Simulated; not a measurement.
# Au2Tl2Cl8Ga, r2SCAN: a self-consistent calculation at fixed positions

Program: an electronic-structure code (development build), plane waves with its own PAW datasets. The cell is a crystal's, with a point defect. It was generated, and needn't be a real material.

## Input

Lengths are in Å, energies in eV and positions fractional. Keys for the starting density, mixing and convergence are left out.

```yaml
crystal:
  lattice:
    - [0.092727, 5.790723, -0.064432]
    - [6.012404, -2.797476, 0.229042]
    - [1.694905, 0.136988, -9.548307]
  atoms:
    - { symbol: Au, position: [0.98575, 0.499716, 0.498031] }
    - { symbol: Au, position: [0.502661, 0.520793, 0.992614] }
    - { symbol: Tl, position: [0.23091, 0.006864, 0.751309] }
    - { symbol: Tl, position: [0.807655, 0.991357, 0.269493] }
    - { symbol: Cl, position: [0.805364, 0.160968, 0.560307] }
    - { symbol: Cl, position: [0.681474, 0.863579, 0.949413] }
    - { symbol: Cl, position: [0.205363, 0.900063, 0.415741] }
    - { symbol: Cl, position: [0.307497, 0.118948, 0.06408] }
    - { symbol: Cl, position: [0.703169, 0.542925, 0.645099] }
    - { symbol: Cl, position: [0.19303, 0.456874, 0.831405] }
    - { symbol: Cl, position: [0.240285, 0.426567, 0.358524] }
    - { symbol: Cl, position: [0.835094, 0.547998, 0.157426] }
    - { symbol: Ga, position: [0.447628, 0.252665, 0.459714] }
kpoints:
  mp_grid: { grid: [4, 3, 2], shift: [0.5, 0.5, 0.0] }
magnetization:
  spin_polarized: false
scf:
  occupations: { method: fermi_dirac }
  lower_state_search: "off"
hamiltonian:
  pseudopotentials: { kind: paw }
  xc: r2scan
basis:
  ecutwfc: 500
```

## Result

- Free energy: -61708.0038 eV per cell, -4746.7695 eV per atom (its zero depends on the PAW datasets)
- Energy extrapolated to zero smearing: -61707.9081 eV per cell
- Valence electrons: 133
- k-points at the start of the run: 12
- Spin: not polarised

Electrons near each atom are the smooth valence density's integral over a sphere (radii in Å: Au 1.40, Tl 1.40, Cl 1.28, Ga 1.40). The spheres may overlap, only waves up to 11 Å⁻¹ are summed, and the values aren't ionic charges.

| Atom | Electrons |
|---|---|
| Au 1 | 18.40 |
| Au 2 | 18.09 |
| Tl 3 | 11.11 |
| Tl 4 | 11.13 |
| Cl 5 | 6.58 |
| Cl 6 | 6.49 |
| Cl 7 | 6.31 |
| Cl 8 | 6.20 |
| Cl 9 | 6.29 |
| Cl 10 | 6.21 |
| Cl 11 | 6.48 |
| Cl 12 | 6.16 |
| Ga 13 | 12.10 |

Long-wave Fourier components of the smooth valence density, as its integral over the cell times exp(-iG·r), in electrons:

| h k l | d, Å | Re | Im |
|---|---|---|---|
| 0 0 1 | 9.596 | -14.0 | -3.43 |
| 0 1 0 | 5.998 | -17.9 | -11.2 |
| 0 1 1 | 5.446 | -1.09 | 13.1 |
| 1 0 0 | 5.271 | -3.12 | -3.31 |
| 1 -1 0 | 5.156 | 11.8 | -11.2 |
| 0 0 2 | 4.798 | 28.2 | 9.45 |
| 1 0 1 | 4.793 | -14.7 | -1.66 |
| 0 1 -1 | 4.790 | 2.29 | 17.9 |
| 1 -1 -1 | 4.620 | 24.2 | 13.1 |
| 1 -1 1 | 4.468 | 36.4 | 10.1 |
| 1 0 -1 | 4.464 | -33.5 | 3.68 |
| 0 1 2 | 4.037 | -30.1 | -5.94 |
| 1 0 2 | 3.706 | 2.02 | -2.77 |
| 1 -1 -2 | 3.585 | 9.55 | -10.3 |

This state isn't known to be the ground state.
